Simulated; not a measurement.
# Mg4Ir4S4, a composed functional: a self-consistent calculation at fixed positions

Program: an electronic-structure code (development build), plane waves with its own PAW datasets. The cell is a known structure type with other elements put in, at an estimated volume. It was generated, and needn't be a real material.

## Input

Lengths are in Å, energies in eV and positions fractional. Keys for the starting density, mixing and convergence are left out.

```yaml
crystal:
  lattice:
    - [5.941976, 0.0, 0.0]
    - [0.0, 5.941976, 0.0]
    - [0.0, 0.0, 5.941976]
  atoms:
    - { symbol: Mg, position: [0.307, 0.307, 0.307] }
    - { symbol: Mg, position: [0.193, 0.693, 0.807] }
    - { symbol: Mg, position: [0.807, 0.193, 0.693] }
    - { symbol: Mg, position: [0.693, 0.807, 0.193] }
    - { symbol: Ir, position: [0.928, 0.928, 0.928] }
    - { symbol: Ir, position: [0.572, 0.072, 0.428] }
    - { symbol: Ir, position: [0.428, 0.572, 0.072] }
    - { symbol: Ir, position: [0.072, 0.428, 0.572] }
    - { symbol: S, position: [0.572, 0.572, 0.572] }
    - { symbol: S, position: [0.928, 0.428, 0.072] }
    - { symbol: S, position: [0.072, 0.928, 0.428] }
    - { symbol: S, position: [0.428, 0.072, 0.928] }
kpoints:
  mp_grid: { grid: [3, 3, 3], shift: [0.0, 0.0, 0.0] }
magnetization:
  spin_polarized: false
scf:
  occupations: { method: fermi_dirac, width: 0.0485 }
  lower_state_search: "off"
hamiltonian:
  pseudopotentials: { kind: paw }
  xc: { exchange: r2scan, correlation: pbesol }
basis:
  ecutwfc: 500
```

## Result

- Free energy: -59179.9345 eV per cell, -4931.6612 eV per atom (its zero depends on the PAW datasets)
- Energy extrapolated to zero smearing: -59179.9204 eV per cell
- Valence electrons: 132
- k-points at the start of the run: 4
- Spin: not polarised

Electrons near each atom are the smooth valence density's integral over a sphere (radii in Å: Mg 1.40, Ir 1.40, S 1.32). The spheres may overlap, only waves up to 11 Å⁻¹ are summed, and the values aren't ionic charges.

| Atom | Electrons |
|---|---|
| Mg 1 | 10.18 |
| Mg 2 | 10.18 |
| Mg 3 | 10.18 |
| Mg 4 | 10.18 |
| Ir 5 | 16.09 |
| Ir 6 | 16.09 |
| Ir 7 | 16.09 |
| Ir 8 | 16.09 |
| S 9 | 5.11 |
| S 10 | 5.11 |
| S 11 | 5.11 |
| S 12 | 5.11 |

Long-wave Fourier components of the smooth valence density, as its integral over the cell times exp(-iG·r), in electrons:

| h k l | d, Å | Re | Im |
|---|---|---|---|
| 0 1 1 | 4.202 | 0.00 | 24.8 |
| 0 1 -1 | 4.202 | 0.00 | 24.8 |
| 1 0 1 | 4.202 | 0.00 | 24.8 |
| 1 0 -1 | 4.202 | 0.00 | -24.8 |
| 1 1 0 | 4.202 | 0.00 | 24.8 |
| 1 -1 0 | 4.202 | 0.00 | 24.8 |
| 1 1 1 | 3.431 | 22.4 | 19.9 |
| 1 1 -1 | 3.431 | 22.4 | -19.9 |
| 1 -1 1 | 3.431 | 22.4 | -19.9 |
| 1 -1 -1 | 3.431 | 22.4 | 19.9 |
| 0 0 2 | 2.971 | 9.63 | 0.00 |
| 0 2 0 | 2.971 | 9.63 | 0.00 |
| 2 0 0 | 2.971 | 9.63 | 0.00 |
| 0 1 2 | 2.657 | 0.00 | 24.6 |

This state isn't known to be the ground state.
